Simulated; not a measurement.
# Ba2Ge6Tl2, PBE: a self-consistent calculation at fixed positions

Program: an electronic-structure code (development build), plane waves with its own PAW datasets. The cell is a known structure type with other elements put in, at an estimated volume. It was generated, and needn't be a real material.

## Input

Lengths are in Å, energies in eV and positions fractional. Keys for the starting density, mixing and convergence are left out.

```yaml
crystal:
  lattice:
    - [3.332879, 3.329552, 4.703456]
    - [3.332879, -3.329552, 4.703456]
    - [3.380487, 3.329552, -4.703456]
  atoms:
    - { symbol: Ba, position: [0.2506, 0.5085, 0.2579] }
    - { symbol: Ba, position: [0.7494, 0.4915, 0.7421] }
    - { symbol: Ge, position: [0.2602, 0.0698, 0.8096] }
    - { symbol: Ge, position: [0.7398, 0.9302, 0.1904] }
    - { symbol: Tl, position: [0.0, 0.0, 0.0] }
    - { symbol: Ge, position: [0.2165, 0.0063, 0.298] }
    - { symbol: Ge, position: [0.2917, 0.4855, 0.702] }
    - { symbol: Ge, position: [0.7835, 0.9937, 0.702] }
    - { symbol: Ge, position: [0.7083, 0.5145, 0.298] }
    - { symbol: Tl, position: [0.5, 0.0, 0.5] }
kpoints:
  mp_grid: { grid: [4, 4, 4], shift: [0.0, 0.0, 0.5] }
magnetization:
  spin_polarized: false
scf:
  occupations: { method: fermi_dirac, width: 0.0324 }
  lower_state_search: "off"
hamiltonian:
  pseudopotentials: { kind: paw }
  xc: pbe
basis:
  ecutwfc: 420
```

## Result

- Free energy: -60544.3828 eV per cell, -6054.4383 eV per atom (its zero depends on the PAW datasets)
- Energy extrapolated to zero smearing: -60544.3783 eV per cell
- Valence electrons: 130
- k-points at the start of the run: 20
- Spin: not polarised

Electrons near each atom are the smooth valence density's integral over a sphere (radii in Å: Ba 1.40, Ge 1.40, Tl 1.40). The spheres may overlap, only waves up to 11 Å⁻¹ are summed, and the values aren't ionic charges.

| Atom | Electrons |
|---|---|
| Ba 1 | 7.53 |
| Ba 2 | 7.53 |
| Ge 3 | 13.16 |
| Ge 4 | 13.16 |
| Tl 5 | 11.94 |
| Ge 6 | 13.17 |
| Ge 7 | 13.17 |
| Ge 8 | 13.17 |
| Ge 9 | 13.17 |
| Tl 10 | 12.34 |

Long-wave Fourier components of the smooth valence density, as its integral over the cell times exp(-iG·r), in electrons:

| h k l | d, Å | Re | Im |
|---|---|---|---|
| 0 0 1 | 5.478 | -6.28 | 0.00 |
| 1 1 0 | 5.451 | -2.64 | 0.00 |
| 0 1 -1 | 5.435 | -2.82 | 0.00 |
| 1 0 0 | 5.435 | -2.82 | 0.00 |
| 0 1 0 | 4.728 | 28.4 | 0.00 |
| 1 0 1 | 4.728 | 28.4 | 0.00 |
| 1 1 -1 | 4.704 | 25.5 | 0.00 |
| 1 1 1 | 3.357 | -4.18 | 0.00 |
| 0 1 -2 | 3.340 | 4.41 | 0.00 |
| 1 0 -1 | 3.340 | 4.41 | 0.00 |
| 1 -1 1 | 3.330 | 2.94 | 0.00 |
| 1 2 -1 | 3.329 | 5.63 | 0.00 |
| 2 1 0 | 3.329 | 5.63 | 0.00 |
| 0 1 1 | 2.860 | 15.3 | 0.00 |

This state isn't known to be the ground state.
